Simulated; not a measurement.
# Ni2Al2, a composed functional: a self-consistent calculation at fixed positions

Program: an electronic-structure code (development build), plane waves with its own PAW datasets. The cell is a crystal's, with a point defect. It was generated, and needn't be a real material.

## Input

Lengths are in Å, energies in eV and positions fractional. Keys for the starting density, mixing and convergence are left out.

```yaml
crystal:
  lattice:
    - [5.82265, -0.008814, -0.00403]
    - [-0.004407, 2.898857, 0.002702]
    - [-0.002015, 0.002702, 2.886902]
  atoms:
    - { symbol: Ni, position: [0.012301, 0.024443, 0.966312] }
    - { symbol: Al, position: [0.512193, 0.992282, 0.968772] }
    - { symbol: Ni, position: [0.234901, 0.563998, 0.502546] }
    - { symbol: Al, position: [0.754193, 0.555114, 0.531288] }
kpoints:
  mp_grid: { grid: [3, 6, 6], shift: [0.0, 0.0, 0.5] }
magnetization:
  spin_polarized: false
scf:
  occupations: { method: fermi_dirac }
  lower_state_search: "off"
hamiltonian:
  pseudopotentials: { kind: paw }
  xc: { exchange: { slater: 0.75, b88: 0.25 }, correlation: pbe }
basis:
  ecutwfc: 420
```

## Result

- Free energy: -12558.5443 eV per cell, -3139.6361 eV per atom (its zero depends on the PAW datasets)
- Energy extrapolated to zero smearing: -12558.4886 eV per cell
- Valence electrons: 42
- k-points at the start of the run: 54
- Spin: not polarised

Electrons near each atom are the smooth valence density's integral over a sphere (radii in Å: Ni 1.38, Al 1.40). The spheres may overlap, only waves up to 11 Å⁻¹ are summed, and the values aren't ionic charges.

| Atom | Electrons |
|---|---|
| Ni 1 | 17.87 |
| Al 2 | 2.54 |
| Ni 3 | 17.80 |
| Al 4 | 2.63 |

Long-wave Fourier components of the smooth valence density, as its integral over the cell times exp(-iG·r), in electrons:

| h k l | d, Å | Re | Im |
|---|---|---|---|
| 1 0 0 | 5.823 | 16.2 | -15.7 |
| 2 0 0 | 2.911 | 0.07 | -4.63 |
| 0 1 0 | 2.899 | 0.95 | 3.43 |
| 0 0 1 | 2.887 | -0.30 | 3.26 |
| 1 -1 0 | 2.598 | 6.43 | 11.9 |
| 1 1 0 | 2.592 | 15.8 | 8.91 |
| 1 0 -1 | 2.588 | 10.5 | 8.78 |
| 1 0 1 | 2.585 | 11.2 | 14.0 |
| 2 -1 0 | 2.057 | 19.3 | 5.93 |
| 2 0 -1 | 2.051 | 20.1 | -1.61 |
| 2 1 0 | 2.051 | 20.3 | -5.40 |
| 2 0 1 | 2.049 | 20.8 | 2.47 |
| 0 1 1 | 2.047 | 20.1 | -3.66 |
| 0 1 -1 | 2.044 | 19.5 | -7.75 |

This state isn't known to be the ground state.
